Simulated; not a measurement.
# ScP, PBE: a self-consistent calculation at fixed positions

Program: an electronic-structure code (development build), plane waves with its own PAW datasets. The cell is a known structure type with other elements put in, at an estimated volume. It was generated, and needn't be a real material.

## Input

Lengths are in Å, energies in eV and positions fractional. Keys for the starting density, mixing and convergence are left out.

```yaml
crystal:
  lattice:
    - [0.0, 2.714738, 2.714738]
    - [2.714738, 0.0, 2.714738]
    - [2.714738, 2.714738, 0.0]
  atoms:
    - { symbol: Sc, position: [0.0, 0.0, 0.0] }
    - { symbol: P, position: [0.5, 0.5, 0.5] }
kpoints:
  mp_grid: { grid: [6, 6, 6], shift: [0.0, 0.0, 0.0] }
magnetization:
  spin_polarized: false
scf:
  occupations: { method: fermi_dirac }
  lower_state_search: "off"
hamiltonian:
  pseudopotentials: { kind: paw }
  xc: pbe
basis:
  ecutwfc: 420
```

## Result

- Free energy: -2894.4851 eV per cell, -1447.2426 eV per atom (its zero depends on the PAW datasets)
- Energy extrapolated to zero smearing: -2894.4797 eV per cell
- Valence electrons: 16
- k-points at the start of the run: 16
- Spin: not polarised

Electrons near each atom are the smooth valence density's integral over a sphere (radii in Å: Sc 1.40, P 1.39). The spheres may overlap, only waves up to 11 Å⁻¹ are summed, and the values aren't ionic charges.

| Atom | Electrons |
|---|---|
| Sc 1 | 9.49 |
| P 2 | 4.59 |

Long-wave Fourier components of the smooth valence density, as its integral over the cell times exp(-iG·r), in electrons:

| h k l | d, Å | Re | Im |
|---|---|---|---|
| 0 0 1 | 3.135 | 4.49 | 0.00 |
| 0 1 0 | 3.135 | 4.49 | 0.00 |
| 1 0 0 | 3.135 | 4.49 | 0.00 |
| 1 1 1 | 3.135 | 4.49 | 0.00 |
| 0 1 1 | 2.715 | 7.15 | 0.00 |
| 1 0 1 | 2.715 | 7.15 | 0.00 |
| 1 1 0 | 2.715 | 7.15 | 0.00 |
| 1 2 1 | 1.920 | 4.02 | 0.00 |
| 2 1 1 | 1.920 | 4.02 | 0.00 |
| 0 1 -1 | 1.920 | 4.02 | 0.00 |
| 1 0 -1 | 1.920 | 4.02 | 0.00 |
| 1 1 2 | 1.920 | 4.02 | 0.00 |
| 1 -1 0 | 1.920 | 4.02 | 0.00 |
| 0 1 2 | 1.637 | 3.07 | 0.00 |

This state isn't known to be the ground state.
